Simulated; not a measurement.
# Zr2Br2, PBE: a self-consistent calculation at fixed positions

Program: an electronic-structure code (development build), plane waves with its own PAW datasets. The cell is strained, with displaced atoms. It was generated, and needn't be a real material.

## Input

Lengths are in Å, energies in eV and positions fractional. Keys for the starting density, mixing and convergence are left out.

```yaml
crystal:
  lattice:
    - [3.637444, 0.031926, -0.004783]
    - [-1.791073, 3.112779, -0.023223]
    - [-1.822282, 0.947948, 9.615756]
  atoms:
    - { symbol: Zr, position: [0.146836, 0.792169, 0.615529] }
    - { symbol: Zr, position: [0.785936, 0.219004, 0.362217] }
    - { symbol: Br, position: [0.413575, 0.60551, 0.172742] }
    - { symbol: Br, position: [0.636868, 0.396629, 0.814853] }
kpoints:
  mp_grid: { grid: [6, 6, 2], shift: [0.0, 0.5, 0.5] }
magnetization:
  spin_polarized: false
scf:
  occupations: { method: fermi_dirac, width: 0.0187 }
  lower_state_search: "off"
hamiltonian:
  pseudopotentials: { kind: paw }
  xc: pbe
basis:
  ecutwfc: 420
```

## Result

- Free energy: -13937.7891 eV per cell, -3484.4473 eV per atom (its zero depends on the PAW datasets)
- Energy extrapolated to zero smearing: -13937.7881 eV per cell
- Valence electrons: 38
- k-points at the start of the run: 36
- Spin: not polarised

Electrons near each atom are the smooth valence density's integral over a sphere (radii in Å: Zr 1.40, Br 1.40). The spheres may overlap, only waves up to 11 Å⁻¹ are summed, and the values aren't ionic charges.

| Atom | Electrons |
|---|---|
| Zr 1 | 9.86 |
| Zr 2 | 9.88 |
| Br 3 | 6.16 |
| Br 4 | 6.14 |

Long-wave Fourier components of the smooth valence density, as its integral over the cell times exp(-iG·r), in electrons:

| h k l | d, Å | Re | Im |
|---|---|---|---|
| 0 0 1 | 9.621 | -9.93 | -0.86 |
| 0 0 2 | 4.811 | -6.27 | -0.47 |
| 0 0 3 | 3.207 | 2.66 | 1.16 |
| 1 0 0 | 3.146 | 0.50 | 1.89 |
| 0 1 0 | 3.115 | -1.98 | -0.07 |
| 1 0 -1 | 3.102 | -9.84 | -1.94 |
| 1 -1 -1 | 3.100 | -3.33 | 1.17 |
| 1 -1 0 | 3.054 | -7.84 | -2.50 |
| 0 1 1 | 3.047 | -8.93 | -0.32 |
| 1 0 1 | 2.890 | -1.11 | 1.64 |
| 0 1 -1 | 2.887 | 1.16 | -0.39 |
| 1 -1 -2 | 2.858 | 2.38 | 1.80 |
| 1 0 -2 | 2.790 | 14.2 | -0.47 |
| 1 -1 1 | 2.752 | 14.4 | 2.69 |

This state isn't known to be the ground state.
